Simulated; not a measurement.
# Cs4Br4Cu, PBE: a self-consistent calculation at fixed positions

Program: an electronic-structure code (development build), plane waves with its own PAW datasets. The cell is a crystal's, with a point defect. It was generated, and needn't be a real material.

## Input

Lengths are in Å, energies in eV and positions fractional. Keys for the starting density, mixing and convergence are left out.

```yaml
crystal:
  lattice:
    - [8.752734, 0.002185, 0.144578]
    - [0.002185, 8.816915, 0.072996]
    - [0.072289, 0.036498, 4.286857]
  atoms:
    - { symbol: Cs, position: [0.0307, 0.962886, 0.995433] }
    - { symbol: Cs, position: [0.007379, 0.500359, 0.041242] }
    - { symbol: Cs, position: [0.490069, 0.989549, 0.019075] }
    - { symbol: Cs, position: [0.483511, 0.490606, 0.01193] }
    - { symbol: Br, position: [0.257221, 0.267552, 0.512069] }
    - { symbol: Br, position: [0.233489, 0.795055, 0.464113] }
    - { symbol: Br, position: [0.77126, 0.262203, 0.492172] }
    - { symbol: Br, position: [0.776354, 0.743444, 0.488355] }
    - { symbol: Cu, position: [0.729104, 0.051229, 0.473083] }
kpoints:
  mp_grid: { grid: [2, 2, 4], shift: [0.5, 0.5, 0.5] }
magnetization:
  spin_polarized: false
scf:
  occupations: { method: fermi_dirac, width: 0.0157 }
  lower_state_search: "off"
hamiltonian:
  pseudopotentials: { kind: paw }
  xc: pbe
basis:
  ecutwfc: 420
```

## Result

- Free energy: -40449.6105 eV per cell, -4494.4012 eV per atom (its zero depends on the PAW datasets)
- Energy extrapolated to zero smearing: -40449.6105 eV per cell
- Valence electrons: 83
- k-points at the start of the run: 8
- Spin: not polarised

Electrons near each atom are the smooth valence density's integral over a sphere (radii in Å: Cs 1.40, Br 1.40, Cu 1.40). The spheres may overlap, only waves up to 11 Å⁻¹ are summed, and the values aren't ionic charges.

| Atom | Electrons |
|---|---|
| Cs 1 | 6.73 |
| Cs 2 | 6.70 |
| Cs 3 | 6.72 |
| Cs 4 | 6.68 |
| Br 5 | 6.08 |
| Br 6 | 6.14 |
| Br 7 | 6.71 |
| Br 8 | 6.06 |
| Cu 9 | 19.04 |

Long-wave Fourier components of the smooth valence density, as its integral over the cell times exp(-iG·r), in electrons:

| h k l | d, Å | Re | Im |
|---|---|---|---|
| 0 1 0 | 8.816 | 17.6 | -4.11 |
| 1 0 0 | 8.749 | -0.19 | 14.9 |
| 1 1 0 | 6.210 | 3.02 | 17.6 |
| 1 -1 0 | 6.210 | -8.04 | 11.1 |
| 0 2 0 | 4.408 | 15.3 | -2.40 |
| 2 0 0 | 4.375 | -14.5 | -2.81 |
| 0 0 1 | 4.285 | -14.9 | -6.15 |
| 1 2 0 | 3.937 | 9.44 | 12.9 |
| 1 -2 0 | 3.937 | -16.7 | 8.18 |
| 2 1 0 | 3.919 | -15.2 | 0.13 |
| 2 -1 0 | 3.918 | -15.3 | -12.2 |
| 1 0 1 | 3.900 | 2.97 | -17.4 |
| 0 1 1 | 3.879 | -14.7 | 4.52 |
| 0 1 -1 | 3.828 | -15.6 | 7.99 |

This state isn't known to be the ground state.
